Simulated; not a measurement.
# Sc6Mn2Ti2, a composed functional: a self-consistent calculation at fixed positions

Program: an electronic-structure code (development build), plane waves with its own PAW datasets. The cell is a known structure type with other elements put in, at an estimated volume. It was generated, and needn't be a real material.

## Input

Lengths are in Å, energies in eV and positions fractional. Keys for the starting density, mixing and convergence are left out.

```yaml
crystal:
  lattice:
    - [3.635093, 0.0, 0.0]
    - [1.817547, -5.874315, 0.0]
    - [0.0, 0.0, -8.459383]
  atoms:
    - { symbol: Sc, position: [0.08702, 0.82596, 0.75] }
    - { symbol: Sc, position: [0.91298, 0.17404, 0.25] }
    - { symbol: Mn, position: [0.0, 0.0, 0.0] }
    - { symbol: Mn, position: [0.0, 0.0, 0.5] }
    - { symbol: Ti, position: [0.74949, 0.50102, 0.75] }
    - { symbol: Ti, position: [0.25051, 0.49898, 0.25] }
    - { symbol: Sc, position: [0.35334, 0.29332, 0.93962] }
    - { symbol: Sc, position: [0.64666, 0.70668, 0.43962] }
    - { symbol: Sc, position: [0.64666, 0.70668, 0.06038] }
    - { symbol: Sc, position: [0.35334, 0.29332, 0.56038] }
kpoints:
  mp_grid: { grid: [4, 2, 1], shift: [0, 0, 0] }
magnetization:
  spin_polarized: false
scf:
  occupations: { method: fermi_dirac }
hamiltonian:
  pseudopotentials: { kind: paw }
  xc:
    exchange: pbe
    correlation: pbe
    exx: { coeff: 0.445, omega: 0.192 }
basis:
  ecutwfc: 420
```

## Result

The hybrid ran on the mesh above. Its free energy and density were then corrected to a 5×3×2 mesh, by adding the change that a PBE run showed between the two meshes.

- Free energy: -25595.6950 eV per cell, -2559.5695 eV per atom (its zero depends on the PAW datasets)
- Valence electrons: 120
- k-points at the start of the run: 6
- Spin: not polarised

Electrons near each atom are the smooth valence density's integral over a sphere (radii in Å: Sc 1.40, Mn 1.40, Ti 1.40). The spheres may overlap, only waves up to 11 Å⁻¹ are summed, and the values aren't ionic charges.

| Atom | Electrons |
|---|---|
| Sc 1 | 9.86 |
| Sc 2 | 9.86 |
| Mn 3 | 14.86 |
| Mn 4 | 14.86 |
| Ti 5 | 11.01 |
| Ti 6 | 11.01 |
| Sc 7 | 9.71 |
| Sc 8 | 9.71 |
| Sc 9 | 9.71 |
| Sc 10 | 9.71 |

Long-wave Fourier components of the smooth valence density, as its integral over the cell times exp(-iG·r), in electrons:

| h k l | d, Å | Re | Im |
|---|---|---|---|
| 0 1 0 | 5.874 | 5.08 | 0.00 |
| 0 1 1 | 4.825 | -3.14 | 0.00 |
| 0 1 -1 | 4.825 | 3.14 | 0.00 |
| 0 0 2 | 4.230 | 13.8 | 0.00 |
| 1 1 0 | 3.473 | 17.8 | 0.00 |
| 1 0 0 | 3.473 | 17.7 | 0.00 |
| 0 1 2 | 3.433 | 26.7 | 0.00 |
| 0 1 -2 | 3.433 | 26.7 | 0.00 |
| 1 0 1 | 3.212 | -0.35 | 0.00 |
| 1 0 -1 | 3.212 | 0.35 | 0.00 |
| 1 1 1 | 3.212 | 0.33 | 0.00 |
| 1 1 -1 | 3.212 | -0.33 | 0.00 |
| 0 2 0 | 2.937 | 6.78 | 0.00 |
| 0 2 1 | 2.775 | -13.9 | 0.00 |

This state isn't known to be the ground state.
